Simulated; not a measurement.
# In2B7, BLYP: a self-consistent calculation at fixed positions

Program: an electronic-structure code (development build), plane waves with its own PAW datasets. The cell is a crystal's, with a point defect. It was generated, and needn't be a real material.

## Input

Lengths are in Å, energies in eV and positions fractional. Keys for the starting density, mixing and convergence are left out.

```yaml
crystal:
  lattice:
    - [2.435381, 4.248933, -0.005735]
    - [2.429699, -4.245647, 0.007297]
    - [1.592232, 0.008046, -4.525804]
  atoms:
    - { symbol: In, position: [0.162675, 0.836162, 0.49913] }
    - { symbol: In, position: [0.828416, 0.150257, 0.498616] }
    - { symbol: B, position: [0.591241, 0.936346, 0.253321] }
    - { symbol: B, position: [0.077021, 0.422024, 0.745173] }
    - { symbol: B, position: [0.421924, 0.057647, 0.735067] }
    - { symbol: B, position: [0.943517, 0.591254, 0.249971] }
    - { symbol: B, position: [0.7845, 0.778481, 0.742093] }
    - { symbol: B, position: [0.227864, 0.233147, 0.246384] }
    - { symbol: B, position: [0.552807, 0.546814, 0.464171] }
kpoints:
  mp_grid: { grid: [5, 5, 4], shift: [0.5, 0.5, 0.0] }
magnetization:
  spin_polarized: false
scf:
  occupations: { method: fermi_dirac, width: 0.0549 }
  lower_state_search: "off"
hamiltonian:
  pseudopotentials: { kind: paw }
  xc: blyp
basis:
  ecutwfc: 420
```

## Result

- Free energy: -12286.0024 eV per cell, -1365.1114 eV per atom (its zero depends on the PAW datasets)
- Energy extrapolated to zero smearing: -12285.9782 eV per cell
- Valence electrons: 47
- k-points at the start of the run: 51
- Spin: not polarised

Electrons near each atom are the smooth valence density's integral over a sphere (radii in Å: In 1.40, B 1.15). The spheres may overlap, only waves up to 11 Å⁻¹ are summed, and the values aren't ionic charges.

| Atom | Electrons |
|---|---|
| In 1 | 13.46 |
| In 2 | 13.45 |
| B 3 | 3.09 |
| B 4 | 2.82 |
| B 5 | 3.04 |
| B 6 | 3.01 |
| B 7 | 3.14 |
| B 8 | 2.93 |
| B 9 | 2.87 |

Long-wave Fourier components of the smooth valence density, as its integral over the cell times exp(-iG·r), in electrons:

| h k l | d, Å | Re | Im |
|---|---|---|---|
| 0 0 1 | 4.526 | -22.3 | -0.65 |
| 1 -1 0 | 4.247 | -7.34 | 0.23 |
| 1 0 0 | 4.038 | 8.29 | 0.81 |
| 0 1 0 | 4.038 | 9.23 | 1.22 |
| 1 0 1 | 3.580 | -6.97 | -0.56 |
| 0 1 1 | 3.572 | -8.33 | -0.56 |
| 1 -1 1 | 3.102 | 5.71 | -0.33 |
| 1 -1 -1 | 3.092 | 5.57 | 0.32 |
| 0 1 -1 | 2.655 | -6.30 | -1.00 |
| 1 0 -1 | 2.652 | -5.54 | -0.80 |
| 2 -1 0 | 2.410 | -12.5 | 0.16 |
| 1 -2 0 | 2.410 | -12.9 | 0.50 |
| 1 1 1 | 2.392 | -12.5 | -0.53 |
| 2 -1 1 | 2.303 | 7.59 | 0.34 |

This state isn't known to be the ground state.
